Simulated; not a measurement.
# FeKSe2O8, r2SCAN +U: a self-consistent calculation at fixed positions

Program: an electronic-structure code (development build), plane waves with its own PAW datasets. The cell is a known structure type with other elements put in, at an estimated volume. It was generated, and needn't be a real material.

## Input

Lengths are in Å, energies in eV and positions fractional. Keys for the starting density, mixing and convergence are left out.

```yaml
crystal:
  lattice:
    - [4.1584, 2.628586, 0.0]
    - [4.1584, -2.628586, 0.0]
    - [0.686432, 0.0, -8.006869]
  atoms:
    - { symbol: Fe, position: [0.0, 0.0, 0.0] }
    - { symbol: K, position: [0.0, 0.0, 0.5] }
    - { symbol: Se, position: [0.3701, 0.3701, 0.798] }
    - { symbol: Se, position: [0.6299, 0.6299, 0.202] }
    - { symbol: O, position: [0.2371, 0.2371, 0.9374] }
    - { symbol: O, position: [0.7629, 0.7629, 0.0626] }
    - { symbol: O, position: [0.3128, 0.3128, 0.6298] }
    - { symbol: O, position: [0.6872, 0.6872, 0.3702] }
    - { symbol: O, position: [0.7066, 0.2416, 0.8193] }
    - { symbol: O, position: [0.7584, 0.2934, 0.1807] }
    - { symbol: O, position: [0.2934, 0.7584, 0.1807] }
    - { symbol: O, position: [0.2416, 0.7066, 0.8193] }
kpoints:
  mp_grid: { grid: [4, 4, 3], shift: [0.5, 0.5, 0.5] }
magnetization:
  spin_polarized: false
scf:
  occupations: { method: fermi_dirac }
  lower_state_search: "off"
hamiltonian:
  pseudopotentials: { kind: paw }
  xc: r2scan
  hubbard:
    projectors: all-electron-ortho-atomic
    sites: [{ species: Fe, l: d, u_eff: 1.78 }]
basis:
  ecutwfc: 500
```

## Result

- Free energy: -21518.1101 eV per cell, -1793.1758 eV per atom (its zero depends on the PAW datasets)
- Energy extrapolated to zero smearing: -21518.0195 eV per cell
- Valence electrons: 105
- k-points at the start of the run: 16
- Spin: not polarised

Electrons near each atom are the smooth valence density's integral over a sphere (radii in Å: Fe 1.40, K 1.40, Se 1.40, O 0.95). The spheres may overlap, only waves up to 11 Å⁻¹ are summed, and the values aren't ionic charges.

| Atom | Electrons |
|---|---|
| Fe 1 | 15.71 |
| K 2 | 7.82 |
| Se 3 | 21.08 |
| Se 4 | 21.08 |
| O 5 | 6.08 |
| O 6 | 6.08 |
| O 7 | 6.11 |
| O 8 | 6.11 |
| O 9 | 6.06 |
| O 10 | 6.06 |
| O 11 | 6.06 |
| O 12 | 6.06 |

Eigenvalues of the Hubbard occupation matrices (for one spin):

- Fe 1 3d: 0.20 0.21 0.82 0.89 0.98

Long-wave Fourier components of the smooth valence density, as its integral over the cell times exp(-iG·r), in electrons:

| h k l | d, Å | Re | Im |
|---|---|---|---|
| 0 0 1 | 8.007 | 28.2 | 0.00 |
| 0 1 0 | 4.439 | -3.10 | 0.00 |
| 1 0 0 | 4.439 | -3.10 | 0.00 |
| 1 1 0 | 4.143 | 19.8 | 0.00 |
| 0 0 2 | 4.003 | -7.64 | 0.00 |
| 0 1 1 | 3.960 | 32.2 | 0.00 |
| 1 0 1 | 3.960 | 32.2 | 0.00 |
| 1 1 1 | 3.815 | -23.3 | 0.00 |
| 0 1 -1 | 3.809 | -23.4 | 0.00 |
| 1 0 -1 | 3.809 | -23.4 | 0.00 |
| 1 1 -1 | 3.558 | 41.7 | 0.00 |
| 0 1 2 | 3.043 | 37.2 | 0.00 |
| 1 0 2 | 3.043 | 37.2 | 0.00 |
| 1 1 2 | 3.010 | -8.49 | 0.00 |

This state isn't known to be the ground state.
